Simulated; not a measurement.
# Hf2Sn4, PBE: a self-consistent calculation at fixed positions

Program: an electronic-structure code (development build), plane waves with its own PAW datasets. The cell is a known structure type with other elements put in, then strained and with its atoms displaced. It was generated, and needn't be a real material.

## Input

Lengths are in Å, energies in eV and positions fractional. Keys for the starting density, mixing and convergence are left out.

```yaml
crystal:
  lattice:
    - [4.156829, -0.002179, -0.011144]
    - [2.0827, -8.200864, 0.009711]
    - [0.01104, 0.0077, -4.130851]
  atoms:
    - { symbol: Hf, position: [0.089223, 0.779277, 0.781092] }
    - { symbol: Hf, position: [0.903636, 0.22228, 0.22656] }
    - { symbol: Sn, position: [0.777159, 0.485053, 0.73441] }
    - { symbol: Sn, position: [0.221909, 0.510731, 0.252481] }
    - { symbol: Sn, position: [0.472391, 0.099702, 0.740921] }
    - { symbol: Sn, position: [0.558128, 0.902771, 0.22252] }
kpoints:
  mp_grid: { grid: [5, 3, 4], shift: [0.5, 0.0, 0.5] }
magnetization:
  spin_polarized: false
scf:
  occupations: { method: fermi_dirac }
  lower_state_search: "off"
hamiltonian:
  pseudopotentials: { kind: paw }
  xc: pbe
basis:
  ecutwfc: 420
```

## Result

- Free energy: -55539.5321 eV per cell, -9256.5887 eV per atom (its zero depends on the PAW datasets)
- Energy extrapolated to zero smearing: -55539.4937 eV per cell
- Valence electrons: 108
- k-points at the start of the run: 30
- Spin: not polarised

Electrons near each atom are the smooth valence density's integral over a sphere (radii in Å: Hf 1.40, Sn 1.40). The spheres may overlap, only waves up to 11 Å⁻¹ are summed, and the values aren't ionic charges.

| Atom | Electrons |
|---|---|
| Hf 1 | 23.87 |
| Hf 2 | 23.87 |
| Sn 3 | 12.42 |
| Sn 4 | 12.41 |
| Sn 5 | 12.51 |
| Sn 6 | 12.52 |

Long-wave Fourier components of the smooth valence density, as its integral over the cell times exp(-iG·r), in electrons:

| h k l | d, Å | Re | Im |
|---|---|---|---|
| 0 1 0 | 8.200 | 3.95 | -0.54 |
| 0 0 1 | 4.131 | 7.08 | -0.09 |
| 0 2 0 | 4.100 | -11.7 | 0.81 |
| 1 1 0 | 4.030 | 7.35 | 2.43 |
| 1 0 0 | 4.028 | 18.1 | 2.65 |
| 0 1 -1 | 3.695 | 28.4 | 2.03 |
| 0 1 1 | 3.684 | -22.1 | 2.51 |
| 1 2 0 | 3.311 | -31.5 | 0.85 |
| 1 -1 0 | 3.307 | -30.0 | 0.63 |
| 0 2 -1 | 2.915 | -6.79 | 2.00 |
| 0 2 1 | 2.905 | -5.21 | 1.89 |
| 1 0 1 | 2.893 | 10.8 | -0.67 |
| 1 1 1 | 2.891 | -10.6 | 0.97 |
| 1 1 -1 | 2.879 | 16.8 | 0.60 |

This state isn't known to be the ground state.
